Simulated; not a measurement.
# Sn4Lu4Au4, r2SCAN: a self-consistent calculation at fixed positions

Program: an electronic-structure code (development build), plane waves with its own PAW datasets. The cell is a slab in vacuum. It was generated, and needn't be a real material.

## Input

Lengths are in Å, energies in eV and positions fractional. Keys for the starting density, mixing and convergence are left out.

```yaml
crystal:
  lattice:
    - [4.682722, 0.0, 0.0]
    - [-2.303046, 7.753047, 0.0]
    - [0.0, 0.0, 20.123573]
  atoms:
    - { symbol: Sn, position: [0.933805, 0.125986, 0.025047] }
    - { symbol: Sn, position: [0.684157, 0.568201, 0.120574] }
    - { symbol: Sn, position: [0.399391, 0.010114, 0.224605] }
    - { symbol: Sn, position: [0.120555, 0.496084, 0.322038] }
    - { symbol: Lu, position: [0.312052, 0.84179, 0.081056] }
    - { symbol: Lu, position: [0.060083, 0.277779, 0.181417] }
    - { symbol: Lu, position: [0.744697, 0.722397, 0.273735] }
    - { symbol: Lu, position: [0.517991, 0.218396, 0.369068] }
    - { symbol: Au, position: [0.092206, 0.502925, 0.052906] }
    - { symbol: Au, position: [0.894097, 0.938874, 0.143926] }
    - { symbol: Au, position: [0.595542, 0.407596, 0.246423] }
    - { symbol: Au, position: [0.344527, 0.847763, 0.33607] }
kpoints:
  mp_grid: { grid: [4, 3, 1], shift: [0.5, 0.0, 0.0] }
magnetization:
  spin_polarized: false
scf:
  occupations: { method: fermi_dirac }
  lower_state_search: "off"
hamiltonian:
  pseudopotentials: { kind: paw }
  xc: r2scan
basis:
  ecutwfc: 500
```

## Result

- Free energy: -135785.2600 eV per cell, -11315.4383 eV per atom (its zero depends on the PAW datasets)
- Energy extrapolated to zero smearing: -135785.1531 eV per cell
- Valence electrons: 232
- k-points at the start of the run: 6
- Spin: not polarised

Electrons near each atom are the smooth valence density's integral over a sphere (radii in Å: Sn 1.40, Lu 1.40, Au 1.40). The spheres may overlap, only waves up to 11 Å⁻¹ are summed, and the values aren't ionic charges.

| Atom | Electrons |
|---|---|
| Sn 1 | 12.12 |
| Sn 2 | 12.35 |
| Sn 3 | 12.39 |
| Sn 4 | 12.36 |
| Lu 5 | 22.89 |
| Lu 6 | 22.83 |
| Lu 7 | 23.00 |
| Lu 8 | 22.65 |
| Au 9 | 17.94 |
| Au 10 | 18.13 |
| Au 11 | 18.18 |
| Au 12 | 18.01 |

Long-wave Fourier components of the smooth valence density, as its integral over the cell times exp(-iG·r), in electrons:

| h k l | d, Å | Re | Im |
|---|---|---|---|
| 0 0 1 | 20.124 | 51.4 | -170 |
| 0 0 2 | 10.062 | -51.8 | -32.2 |
| 0 1 0 | 7.753 | 0.70 | 3.65 |
| 0 1 1 | 7.235 | 6.50 | 13.3 |
| 0 1 -1 | 7.235 | -1.05 | 8.35 |
| 0 0 3 | 6.708 | 25.8 | -16.8 |
| 0 1 2 | 6.141 | 18.9 | -5.24 |
| 0 1 -2 | 6.141 | -2.29 | 4.11 |
| 0 1 3 | 5.073 | -4.22 | -1.56 |
| 0 1 -3 | 5.073 | -13.4 | 24.8 |
| 0 0 4 | 5.031 | -15.5 | -45.2 |
| 1 0 0 | 4.489 | -1.39 | -6.14 |
| 1 -1 0 | 4.477 | -13.5 | -4.38 |
| 1 0 1 | 4.381 | 42.5 | 5.06 |

This state isn't known to be the ground state.
